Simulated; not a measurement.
# ScO2Cu, r2SCAN0: a self-consistent calculation at fixed positions

Program: an electronic-structure code (development build), plane waves with its own PAW datasets. The cell matches entry 1539824 of the Crystallography Open Database, at 0.975 times its volume per atom.

## Input

Lengths are in Å, energies in eV and positions fractional. Keys for the starting density, mixing and convergence are left out.

```yaml
crystal:
  lattice:
    - [1.59401619, 0.92030082, 5.64767049]
    - [-1.59401619, 0.92030082, 5.64767049]
    - [0.0, -1.84061156, 5.64767049]
  atoms:
    - { symbol: Sc, position: [0.5, 0.5, 0.5] }
    - { symbol: O, position: [0.1052, 0.1052, 0.1052] }
    - { symbol: O, position: [0.8948, 0.8948, 0.8948] }
    - { symbol: Cu, position: [0.0, 0.0, 0.0], spin: 1.0 }
kpoints:
  mp_grid: { grid: [4, 4, 4], shift: [0, 0, 0] }
magnetization:
  spin_polarized: true
scf:
  occupations: { method: gaussian, width: 0.0149 }
hamiltonian:
  pseudopotentials: { kind: paw }
  xc: r2scan0
basis:
  ecutwfc: 500
```

## Result

The hybrid ran on the mesh above. Its free energy and density were then corrected to a 7×7×7 mesh, by adding the change that an r2SCAN run showed between the two meshes.

- Free energy: -9910.7806 eV per cell, -2477.6951 eV per atom (its zero depends on the PAW datasets)
- Valence electrons: 42
- k-points at the start of the run: 13
- Spin: collinear, with every site's spin moment under 0.01 μB

Electrons near each atom are the smooth valence density's integral over a sphere (radii in Å: Sc 1.40, O 0.95, Cu 1.40). The spheres may overlap, only waves up to 11 Å⁻¹ are summed, and the values aren't ionic charges.

| Atom | Electrons |
|---|---|
| Sc 1 | 9.92 |
| O 2 | 5.87 |
| O 3 | 5.87 |
| Cu 4 | 19.30 |

Long-wave Fourier components of the smooth valence density, as its integral over the cell times exp(-iG·r), in electrons:

| h k l | d, Å | Re | Im |
|---|---|---|---|
| 1 1 1 | 5.648 | 3.96 | 0.00 |
| 2 2 2 | 2.824 | 14.3 | 0.00 |
| 0 1 0 | 2.725 | 14.9 | 0.00 |
| 1 0 0 | 2.725 | 14.9 | 0.00 |
| 0 0 1 | 2.725 | 14.9 | 0.00 |
| 0 1 1 | 2.625 | 21.2 | 0.00 |
| 1 0 1 | 2.625 | 21.2 | 0.00 |
| 1 1 0 | 2.625 | 21.2 | 0.00 |
| 1 2 1 | 2.313 | 11.1 | 0.00 |
| 1 1 2 | 2.313 | 11.1 | 0.00 |
| 2 1 1 | 2.313 | 11.1 | 0.00 |
| 1 2 2 | 2.140 | 1.00 | 0.00 |
| 2 2 1 | 2.140 | 1.00 | 0.00 |
| 2 1 2 | 2.140 | 1.00 | 0.00 |

This state isn't known to be the ground state.
